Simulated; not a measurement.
# Na4Br4, PBE: a self-consistent calculation at fixed positions

Program: an electronic-structure code (development build), plane waves with its own PAW datasets. The cell is strained, with displaced atoms. It was generated, and needn't be a real material.

## Input

Lengths are in Å, energies in eV and positions fractional. Keys for the starting density, mixing and convergence are left out.

```yaml
crystal:
  lattice:
    - [-6.076232, -0.067828, 0.030174]
    - [-0.030174, -0.012979, 6.034055]
    - [3.090857, 6.137734, 2.988961]
  atoms:
    - { symbol: Na, position: [0.94497, 0.029311, 0.004499] }
    - { symbol: Na, position: [0.463374, 0.520415, 0.988302] }
    - { symbol: Na, position: [0.804024, 0.722379, 0.520911] }
    - { symbol: Na, position: [0.26812, 0.251336, 0.467197] }
    - { symbol: Br, position: [0.719077, 0.256777, 0.447889] }
    - { symbol: Br, position: [0.253713, 0.736292, 0.540833] }
    - { symbol: Br, position: [0.033514, 0.522428, 0.027388] }
    - { symbol: Br, position: [0.460177, 0.005478, 0.009423] }
kpoints:
  mp_grid: { grid: [4, 4, 3], shift: [0.0, 0.0, 0.0] }
magnetization:
  spin_polarized: false
scf:
  occupations: { method: fermi_dirac, width: 0.0243 }
  lower_state_search: "off"
hamiltonian:
  pseudopotentials: { kind: paw }
  xc: pbe
basis:
  ecutwfc: 420
```

## Result

- Free energy: -17090.5266 eV per cell, -2136.3158 eV per atom (its zero depends on the PAW datasets)
- Energy extrapolated to zero smearing: -17090.5266 eV per cell
- Valence electrons: 64
- k-points at the start of the run: 26
- Spin: not polarised

Electrons near each atom are the smooth valence density's integral over a sphere (radii in Å: Na 1.40, Br 1.40). The spheres may overlap, only waves up to 11 Å⁻¹ are summed, and the values aren't ionic charges.

| Atom | Electrons |
|---|---|
| Na 1 | 8.16 |
| Na 2 | 8.30 |
| Na 3 | 8.22 |
| Na 4 | 8.25 |
| Br 5 | 6.11 |
| Br 6 | 6.13 |
| Br 7 | 6.13 |
| Br 8 | 6.10 |

Long-wave Fourier components of the smooth valence density, as the integral over the cell of the density times exp(-iG·r), in electrons:

| h k l | d, Å | Re | Im |
|---|---|---|---|
| 0 0 1 | 6.109 | 0.62 | -1.99 |
| 1 0 -1 | 5.489 | -1.43 | -0.62 |
| 0 1 0 | 5.419 | -2.16 | 0.02 |
| 0 1 1 | 5.401 | -3.65 | -0.30 |
| 1 0 0 | 5.392 | 0.28 | -2.17 |
| 1 1 0 | 4.302 | 0.35 | 5.75 |
| 1 -1 -1 | 4.260 | -0.31 | 9.34 |
| 1 1 -1 | 3.549 | 12.9 | -1.89 |
| 1 -1 -2 | 3.515 | 11.7 | -2.33 |
| 1 1 1 | 3.487 | 13.7 | 0.98 |
| 1 -1 0 | 3.474 | 11.2 | 0.58 |
| 1 0 -2 | 3.418 | 0.00 | 2.35 |
| 0 1 -1 | 3.382 | 6.09 | 0.40 |
| 0 1 2 | 3.369 | 6.99 | 0.16 |

This state isn't known to be the ground state.
